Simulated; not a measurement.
# Si2Fe2Se, PBE: a self-consistent calculation at fixed positions

Program: an electronic-structure code (development build), plane waves with its own PAW datasets. The cell is a known structure type with other elements put in, then strained and with its atoms displaced. It was generated, and needn't be a real material.

## Input

Lengths are in Å, energies in eV and positions fractional. Keys for the starting density, mixing and convergence are left out.

```yaml
crystal:
  lattice:
    - [-0.005696, 3.905947, -0.013702]
    - [4.048497, -0.005696, 0.172067]
    - [1.794217, 1.968216, -5.023181]
  atoms:
    - { symbol: Si, position: [0.386587, 0.359438, 0.272671] }
    - { symbol: Si, position: [0.620201, 0.583723, 0.78412] }
    - { symbol: Fe, position: [0.725068, 0.205977, 0.567703] }
    - { symbol: Fe, position: [0.230957, 0.77658, 0.517397] }
    - { symbol: Se, position: [0.04632, 0.022046, 0.978851] }
kpoints:
  mp_grid: { grid: [5, 5, 4], shift: [0.5, 0.5, 0.0] }
magnetization:
  spin_polarized: false
scf:
  occupations: { method: fermi_dirac }
  lower_state_search: "off"
hamiltonian:
  pseudopotentials: { kind: paw }
  xc: pbe
basis:
  ecutwfc: 420
```

## Result

- Free energy: -15700.1854 eV per cell, -3140.0371 eV per atom (its zero depends on the PAW datasets)
- Energy extrapolated to zero smearing: -15700.0716 eV per cell
- Valence electrons: 56
- k-points at the start of the run: 51
- Spin: not polarised

Electrons near each atom are the smooth valence density's integral over a sphere (radii in Å: Si 1.40, Fe 1.40, Se 1.40). The spheres may overlap, only waves up to 11 Å⁻¹ are summed, and the values aren't ionic charges.

| Atom | Electrons |
|---|---|
| Si 1 | 3.43 |
| Si 2 | 3.64 |
| Fe 3 | 15.88 |
| Fe 4 | 15.79 |
| Se 5 | 14.74 |

Long-wave Fourier components of the smooth valence density, as its integral over the cell times exp(-iG·r), in electrons:

| h k l | d, Å | Re | Im |
|---|---|---|---|
| 0 0 1 | 5.088 | -13.1 | 9.11 |
| 0 1 0 | 3.869 | 15.2 | -1.90 |
| 1 0 1 | 3.655 | 6.15 | -1.01 |
| 0 1 1 | 3.645 | 8.29 | 0.27 |
| 1 0 0 | 3.638 | 8.63 | -3.43 |
| 1 -1 0 | 2.810 | -9.56 | -3.79 |
| 1 1 1 | 2.804 | -10.2 | -1.40 |
| 0 1 -1 | 2.716 | 3.02 | -4.87 |
| 1 0 2 | 2.570 | 16.1 | -2.93 |
| 1 0 -1 | 2.552 | 12.9 | -2.43 |
| 0 0 2 | 2.544 | 25.2 | -7.07 |
| 1 -1 1 | 2.531 | 28.5 | -3.67 |
| 1 1 0 | 2.515 | 28.2 | -0.15 |
| 0 1 2 | 2.493 | 8.49 | 1.98 |

This state isn't known to be the ground state.
